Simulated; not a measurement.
# Ag2YIn, PBE0: a self-consistent calculation at fixed positions

Program: an electronic-structure code (development build), plane waves with its own PAW datasets. The cell matches entry 1509655 of the Crystallography Open Database, at 1.043 times its volume per atom.

## Input

Lengths are in Å, energies in eV and positions fractional. Keys for the starting density, mixing and convergence are left out.

```yaml
crystal:
  lattice:
    - [0.0, 3.50625, 3.50625]
    - [3.50625, 0.0, 3.50625]
    - [3.50625, 3.50625, 0.0]
  atoms:
    - { symbol: Ag, position: [0.25, 0.25, 0.25] }
    - { symbol: Ag, position: [0.75, 0.75, 0.75] }
    - { symbol: "Y", position: [0.5, 0.5, 0.5] }
    - { symbol: In, position: [0.0, 0.0, 0.0] }
kpoints:
  mp_grid: { grid: [3, 3, 3], shift: [0, 0, 0] }
magnetization:
  spin_polarized: false
scf:
  occupations: { method: fermi_dirac }
hamiltonian:
  pseudopotentials: { kind: paw }
  xc: pbe0
basis:
  ecutwfc: 420
```

## Result

The hybrid ran on the mesh above. Its free energy and density were then corrected to a 5×5×5 mesh, by adding the change that a PBE run showed between the two meshes.

- Free energy: -24639.9168 eV per cell, -6159.9792 eV per atom (its zero depends on the PAW datasets)
- Valence electrons: 62
- k-points at the start of the run: 4
- Spin: not polarised

Electrons near each atom are the smooth valence density's integral over a sphere (radii in Å: Ag 1.40, Y 1.40, In 1.40). The spheres may overlap, only waves up to 11 Å⁻¹ are summed, and the values aren't ionic charges.

| Atom | Electrons |
|---|---|
| Ag 1 | 18.14 |
| Ag 2 | 18.14 |
| Y 3 | 8.79 |
| In 4 | 11.45 |

Long-wave Fourier components of the smooth valence density, as the integral over the cell of the density times exp(-iG·r), in electrons:

| h k l | d, Å | Re | Im |
|---|---|---|---|
| 1 1 1 | 4.049 | 2.51 | 0.00 |
| 0 0 1 | 4.049 | 2.51 | 0.00 |
| 0 1 0 | 4.049 | 2.51 | 0.00 |
| 1 0 0 | 4.049 | 2.51 | 0.00 |
| 0 1 1 | 3.506 | -13.3 | 0.00 |
| 1 0 1 | 3.506 | -13.3 | 0.00 |
| 1 1 0 | 3.506 | -13.3 | 0.00 |
| 0 1 -1 | 2.479 | 31.7 | 0.00 |
| 1 0 -1 | 2.479 | 31.7 | 0.00 |
| 1 1 2 | 2.479 | 31.7 | 0.00 |
| 1 2 1 | 2.479 | 31.7 | 0.00 |
| 1 -1 0 | 2.479 | 31.7 | 0.00 |
| 2 1 1 | 2.479 | 31.7 | 0.00 |
| 1 2 2 | 2.114 | 1.94 | 0.00 |

This state isn't known to be the ground state.
